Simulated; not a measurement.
# Hf2Co4, PBE: a self-consistent calculation at fixed positions

Program: an electronic-structure code (development build), plane waves with its own PAW datasets. The cell matches entry 1524140 of the Crystallography Open Database, at 0.993 times its volume per atom.

## Input

Lengths are in Å, energies in eV and positions fractional. Keys for the starting density, mixing and convergence are left out.

```yaml
crystal:
  lattice:
    - [0.0, 3.440908, 3.440908]
    - [3.440908, 0.0, 3.440908]
    - [3.440908, 3.440908, 0.0]
  atoms:
    - { symbol: Hf, position: [0.0, 0.0, 0.0] }
    - { symbol: Hf, position: [0.25, 0.25, 0.25] }
    - { symbol: Co, position: [0.625, 0.625, 0.625] }
    - { symbol: Co, position: [0.125, 0.625, 0.625] }
    - { symbol: Co, position: [0.625, 0.625, 0.125] }
    - { symbol: Co, position: [0.625, 0.125, 0.625] }
kpoints:
  mp_grid: { grid: [5, 5, 5], shift: [0.0, 0.0, 0.0] }
magnetization:
  spin_polarized: false
scf:
  occupations: { method: gaussian, width: 0.022 }
  lower_state_search: "off"
hamiltonian:
  pseudopotentials: { kind: paw }
  xc: pbe
basis:
  ecutwfc: 420
```

## Result

- Free energy: -51949.4767 eV per cell, -8658.2461 eV per atom (its zero depends on the PAW datasets)
- Energy extrapolated to zero smearing: -51949.4760 eV per cell
- Valence electrons: 120
- k-points at the start of the run: 10
- Spin: not polarised

Electrons near each atom are the smooth valence density's integral over a sphere (radii in Å: Hf 1.40, Co 1.39). The spheres may overlap, only waves up to 11 Å⁻¹ are summed, and the values aren't ionic charges.

| Atom | Electrons |
|---|---|
| Hf 1 | 24.05 |
| Hf 2 | 24.05 |
| Co 3 | 17.15 |
| Co 4 | 17.15 |
| Co 5 | 17.15 |
| Co 6 | 17.15 |

Long-wave Fourier components of the smooth valence density, as its integral over the cell times exp(-iG·r), in electrons:

| h k l | d, Å | Re | Im |
|---|---|---|---|
| 0 0 1 | 3.973 | 0.18 | -0.18 |
| 0 1 0 | 3.973 | 0.18 | -0.18 |
| 1 0 0 | 3.973 | 0.18 | -0.18 |
| 1 1 1 | 3.973 | 0.18 | 0.18 |
| 0 1 -1 | 2.433 | 29.5 | 0.00 |
| 1 0 -1 | 2.433 | 29.5 | 0.00 |
| 1 1 2 | 2.433 | 29.5 | 0.00 |
| 1 -1 0 | 2.433 | 29.5 | 0.00 |
| 1 2 1 | 2.433 | 29.5 | 0.00 |
| 2 1 1 | 2.433 | 29.5 | 0.00 |
| 0 1 2 | 2.075 | 26.6 | 26.6 |
| 0 2 1 | 2.075 | 26.6 | 26.6 |
| 1 0 2 | 2.075 | 26.6 | 26.6 |
| 1 1 -1 | 2.075 | 26.6 | -26.6 |

This state isn't known to be the ground state.
